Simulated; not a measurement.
# RhHg2In8, a composed functional: a self-consistent calculation at fixed positions

Program: an electronic-structure code (development build), plane waves with its own PAW datasets. The cell is a known structure type with other elements put in, then strained and with its atoms displaced. It was generated, and needn't be a real material.

## Input

Lengths are in Å, energies in eV and positions fractional. Keys for the starting density, mixing and convergence are left out.

```yaml
crystal:
  lattice:
    - [4.653663, 0.033719, 0.087658]
    - [0.033719, 4.761754, 0.091563]
    - [0.230322, 0.240581, 12.214206]
  atoms:
    - { symbol: Rh, position: [0.00885, 0.105944, 0.994035] }
    - { symbol: Hg, position: [0.009079, 0.026731, 0.304402] }
    - { symbol: Hg, position: [0.053411, 0.981761, 0.712896] }
    - { symbol: In, position: [0.514001, 0.977847, 0.505491] }
    - { symbol: In, position: [0.954257, 0.509972, 0.506081] }
    - { symbol: In, position: [0.467306, 0.02857, 0.104348] }
    - { symbol: In, position: [0.019958, 0.513588, 0.105239] }
    - { symbol: In, position: [0.458033, 0.03704, 0.896687] }
    - { symbol: In, position: [0.012695, 0.517389, 0.884816] }
    - { symbol: In, position: [0.519798, 0.536913, 0.296677] }
    - { symbol: In, position: [0.505961, 0.475259, 0.69043] }
kpoints:
  mp_grid: { grid: [4, 4, 2], shift: [0.0, 0.5, 0.5] }
magnetization:
  spin_polarized: false
scf:
  occupations: { method: fermi_dirac }
  lower_state_search: "off"
hamiltonian:
  pseudopotentials: { kind: paw }
  xc: { exchange: { b88: 0.37, rpbe: 0.63 }, correlation: lda }
basis:
  ecutwfc: 420
```

## Result

- Free energy: -79655.3228 eV per cell, -7241.3930 eV per atom (its zero depends on the PAW datasets)
- Energy extrapolated to zero smearing: -79655.2411 eV per cell
- Valence electrons: 161
- k-points at the start of the run: 16
- Spin: not polarised

Electrons near each atom are the smooth valence density's integral over a sphere (radii in Å: Rh 1.40, Hg 1.40, In 1.40). The spheres may overlap, only waves up to 11 Å⁻¹ are summed, and the values aren't ionic charges.

| Atom | Electrons |
|---|---|
| Rh 1 | 16.79 |
| Hg 2 | 18.59 |
| Hg 3 | 18.63 |
| In 4 | 11.40 |
| In 5 | 11.42 |
| In 6 | 11.64 |
| In 7 | 11.64 |
| In 8 | 11.73 |
| In 9 | 11.72 |
| In 10 | 11.39 |
| In 11 | 11.43 |

Long-wave Fourier components of the smooth valence density, as its integral over the cell times exp(-iG·r), in electrons:

| h k l | d, Å | Re | Im |
|---|---|---|---|
| 0 0 1 | 12.201 | 11.5 | 2.32 |
| 0 0 2 | 6.101 | 0.34 | 1.52 |
| 0 1 0 | 4.759 | 23.2 | -8.99 |
| 1 0 0 | 4.651 | 25.6 | -8.41 |
| 0 1 1 | 4.492 | 8.26 | -11.4 |
| 1 0 1 | 4.401 | 16.5 | -7.54 |
| 0 1 -1 | 4.377 | 8.82 | -12.3 |
| 1 0 -1 | 4.293 | 6.42 | -9.43 |
| 0 0 3 | 4.067 | 16.9 | 0.88 |
| 0 1 2 | 3.824 | 1.90 | -2.76 |
| 1 0 2 | 3.767 | -0.39 | 10.4 |
| 0 1 -2 | 3.684 | -0.48 | -11.2 |
| 1 0 -2 | 3.634 | 2.77 | -0.57 |
| 1 1 0 | 3.348 | 2.33 | -15.2 |

This state isn't known to be the ground state.
